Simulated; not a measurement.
# Cs2Y2Cd2Se6, PBE: a self-consistent calculation at fixed positions

Program: an electronic-structure code (development build), plane waves with its own PAW datasets. The cell is a slab in vacuum. It was generated, and needn't be a real material.

## Input

Lengths are in Å, energies in eV and positions fractional. Keys for the starting density, mixing and convergence are left out.

```yaml
crystal:
  lattice:
    - [4.23861, 0.0, 0.0]
    - [-0.083872, -11.233444, 0.0]
    - [0.0, 0.0, 25.65717783]
  atoms:
    - { symbol: Cs, position: [0.065413, 0.74754, 0.56567174] }
    - { symbol: Cs, position: [0.582162, 0.26792, 0.54238813] }
    - { symbol: "Y", position: [0.094427, 0.976372, 0.39639109] }
    - { symbol: "Y", position: [0.064262, 0.50022, 0.4064972] }
    - { symbol: Cd, position: [0.598117, 0.755013, 0.42494416] }
    - { symbol: Cd, position: [0.597703, 0.238986, 0.38074429] }
    - { symbol: Se, position: [0.488332, 0.967659, 0.47627492] }
    - { symbol: Se, position: [0.056474, 0.432665, 0.631238] }
    - { symbol: Se, position: [0.05559, 0.056154, 0.63798673] }
    - { symbol: Se, position: [0.611972, 0.529914, 0.48130072] }
    - { symbol: Se, position: [0.055766, 0.764397, 0.36201327] }
    - { symbol: Se, position: [0.05399, 0.241727, 0.44745383] }
kpoints:
  mp_grid: { grid: [4, 2, 1], shift: [0.0, 0.5, 0.0] }
magnetization:
  spin_polarized: false
scf:
  occupations: { method: fermi_dirac }
hamiltonian:
  pseudopotentials: { kind: paw }
  xc: pbe
basis:
  ecutwfc: 420
efield:
  axis: 3
  dipole_correction: true
```

## Result

- Free energy: -68367.3867 eV per cell, -5697.2822 eV per atom (its zero depends on the PAW datasets)
- Energy extrapolated to zero smearing: -68367.1298 eV per cell
- Valence electrons: 176
- k-points at the start of the run: 4
- Spin: not polarised

Electrons near each atom are the smooth valence density's integral over a sphere (radii in Å: Cs 1.40, Y 1.40, Cd 1.40, Se 1.40). The spheres may overlap, only waves up to 11 Å⁻¹ are summed, and the values aren't ionic charges.

| Atom | Electrons |
|---|---|
| Cs 1 | 6.67 |
| Cs 2 | 6.72 |
| Y 3 | 8.89 |
| Y 4 | 8.72 |
| Cd 5 | 18.74 |
| Cd 6 | 18.68 |
| Se 7 | 14.97 |
| Se 8 | 14.61 |
| Se 9 | 14.57 |
| Se 10 | 14.96 |
| Se 11 | 15.15 |
| Se 12 | 15.04 |

Long-wave Fourier components of the smooth valence density, as its integral over the cell times exp(-iG·r), in electrons:

| h k l | d, Å | Re | Im |
|---|---|---|---|
| 0 0 1 | 25.657 | -144 | -26.9 |
| 0 0 2 | 12.829 | 68.5 | 46.6 |
| 0 1 0 | 11.233 | 3.41 | -4.50 |
| 0 1 1 | 10.290 | 10.3 | -0.26 |
| 0 1 -1 | 10.290 | -13.2 | 5.80 |
| 0 0 3 | 8.552 | 8.19 | -54.3 |
| 0 1 2 | 8.451 | -17.4 | 6.44 |
| 0 1 -2 | 8.451 | 12.1 | -3.81 |
| 0 1 3 | 6.805 | 12.9 | -10.5 |
| 0 1 -3 | 6.805 | -1.84 | 0.42 |
| 0 0 4 | 6.414 | -47.7 | 49.2 |
| 0 2 0 | 5.617 | -12.5 | 5.31 |
| 0 1 4 | 5.570 | -0.94 | 9.41 |
| 0 1 -4 | 5.570 | -8.60 | 1.91 |

This state isn't known to be the ground state.
